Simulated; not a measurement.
# NbP, r2SCAN +U: a self-consistent calculation at fixed positions

Program: an electronic-structure code (development build), plane waves with its own PAW datasets. The cell is a known structure type with other elements put in, at an estimated volume. It was generated, and needn't be a real material.

## Input

Lengths are in Å, energies in eV and positions fractional. Keys for the starting density, mixing and convergence are left out.

```yaml
crystal:
  lattice:
    - [0.0, 2.80796307, 2.80796307]
    - [2.80796307, 0.0, 2.80796307]
    - [2.80796307, 2.80796307, 0.0]
  atoms:
    - { symbol: Nb, position: [0.0, 0.0, 0.0], spin: 2.0 }
    - { symbol: P, position: [0.25, 0.25, 0.25] }
kpoints:
  mp_grid: { grid: [6, 6, 6], shift: [0.0, 0.0, 0.0] }
magnetization:
  spin_polarized: true
scf:
  occupations: { method: fermi_dirac }
hamiltonian:
  pseudopotentials: { kind: paw }
  xc: r2scan
  hubbard:
    projectors: all-electron-ortho-atomic
    sites: [{ species: Nb, l: d, u_eff: 2.54 }]
basis:
  ecutwfc: 500
```

## Result

- Free energy: -5320.5620 eV per cell, -2660.2810 eV per atom (its zero depends on the PAW datasets)
- Energy extrapolated to zero smearing: -5320.5530 eV per cell
- Valence electrons: 18
- k-points at the start of the run: 16
- Spin: collinear
- Total spin moment of the cell: about 2.0 μB

Electrons near each atom are the smooth valence density's integral over a sphere (radii in Å: Nb 1.40, P 1.39). The spheres may overlap, only waves up to 11 Å⁻¹ are summed, and the values aren't ionic charges. The spin moments are the program's own, from other spheres that don't overlap.

| Atom | Electrons | Spin moment, μB |
|---|---|---|
| Nb 1 | 11.46 | 1.33 |
| P 2 | 5.02 | -0.16 |

Eigenvalues of the Hubbard occupation matrices (spin up; spin down):

- Nb 1 4d: 0.53 0.53 0.53 0.83 0.83; 0.10 0.10 0.24 0.24 0.24

Long-wave Fourier components of the smooth valence density, as its integral over the cell times exp(-iG·r), in electrons:

| h k l | d, Å | Re | Im |
|---|---|---|---|
| 0 0 1 | 3.242 | 7.32 | -2.22 |
| 0 1 0 | 3.242 | 7.32 | -2.22 |
| 1 0 0 | 3.242 | 7.32 | -2.22 |
| 1 1 1 | 3.242 | 7.32 | 2.22 |
| 0 1 1 | 2.808 | 4.78 | 0.00 |
| 1 0 1 | 2.808 | 4.78 | 0.00 |
| 1 1 0 | 2.808 | 4.78 | 0.00 |
| 0 1 -1 | 1.986 | 4.00 | 0.00 |
| 1 0 -1 | 1.986 | 4.00 | 0.00 |
| 1 1 2 | 1.986 | 4.00 | 0.00 |
| 1 2 1 | 1.986 | 4.00 | 0.00 |
| 1 -1 0 | 1.986 | 4.00 | 0.00 |
| 2 1 1 | 1.986 | 4.00 | 0.00 |
| 0 1 2 | 1.693 | 2.57 | -0.14 |

This state isn't known to be the ground state.
